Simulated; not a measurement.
# N4Be4Ca2, ωPBEh: a self-consistent calculation at fixed positions

Program: an electronic-structure code (development build), plane waves with its own PAW datasets. The cell matches entry 1535033 of the Crystallography Open Database, at 0.974 times its volume per atom.

## Input

Lengths are in Å, energies in eV and positions fractional. Keys for the starting density, mixing and convergence are left out.

```yaml
crystal:
  lattice:
    - [-2.756844, 2.756844, 3.410277]
    - [2.756844, -2.756844, 3.410277]
    - [2.756844, 2.756844, -3.410277]
  atoms:
    - { symbol: "N", position: [0.3312, 0.8312, 0.1624] }
    - { symbol: "N", position: [0.8312, 0.6688, 0.5] }
    - { symbol: "N", position: [0.6688, 0.1688, 0.8376] }
    - { symbol: "N", position: [0.1688, 0.3312, 0.5] }
    - { symbol: Be, position: [0.8794, 0.3794, 0.2588] }
    - { symbol: Be, position: [0.3794, 0.1206, 0.5] }
    - { symbol: Be, position: [0.1206, 0.6206, 0.7412] }
    - { symbol: Be, position: [0.6206, 0.8794, 0.5] }
    - { symbol: Ca, position: [0.25, 0.25, 0.0] }
    - { symbol: Ca, position: [0.75, 0.75, 0.0] }
kpoints:
  mp_grid: { grid: [3, 3, 3], shift: [0, 0, 0] }
magnetization:
  spin_polarized: false
scf:
  occupations: { method: cold, width: 0.0691 }
hamiltonian:
  pseudopotentials: { kind: paw }
  xc: wpbeh
basis:
  ecutwfc: 420
```

## Result

The hybrid ran on the mesh above. Its free energy and density were then corrected to a 4×4×5 mesh, by adding the change that a PBE run showed between the two meshes.

- Free energy: -5556.3376 eV per cell, -555.6338 eV per atom (its zero depends on the PAW datasets)
- Valence electrons: 48
- k-points at the start of the run: 6
- Spin: not polarised

Electrons near each atom are the smooth valence density's integral over a sphere (radii in Å: N 1.02, Be 1.31, Ca 1.40). The spheres may overlap, only waves up to 11 Å⁻¹ are summed, and the values aren't ionic charges.

| Atom | Electrons |
|---|---|
| N 1 | 5.14 |
| N 2 | 5.14 |
| N 3 | 5.14 |
| N 4 | 5.14 |
| Be 5 | 4.08 |
| Be 6 | 4.08 |
| Be 7 | 4.08 |
| Be 8 | 4.08 |
| Ca 9 | 8.53 |
| Ca 10 | 8.53 |

Long-wave Fourier components of the smooth valence density, as its integral over the cell times exp(-iG·r), in electrons:

| h k l | d, Å | Re | Im |
|---|---|---|---|
| 1 -1 0 | 3.899 | 7.65 | 0.00 |
| 0 0 1 | 3.899 | 7.65 | 0.00 |
| 1 1 -1 | 3.410 | 6.44 | 0.00 |
| 1 -1 1 | 2.757 | 3.61 | 0.00 |
| 1 -1 -1 | 2.757 | 3.61 | 0.00 |
| 0 2 -1 | 2.567 | -13.5 | 0.00 |
| 1 1 0 | 2.567 | -13.5 | 0.00 |
| 1 1 -2 | 2.567 | -13.5 | 0.00 |
| 2 0 -1 | 2.567 | -13.5 | 0.00 |
| 2 -1 -1 | 2.319 | -7.43 | 0.00 |
| 0 1 1 | 2.319 | 7.43 | 0.00 |
| 0 1 -2 | 2.319 | -7.43 | 0.00 |
| 1 0 1 | 2.319 | -7.43 | 0.00 |
| 1 0 -2 | 2.319 | 7.43 | 0.00 |

This state isn't known to be the ground state.
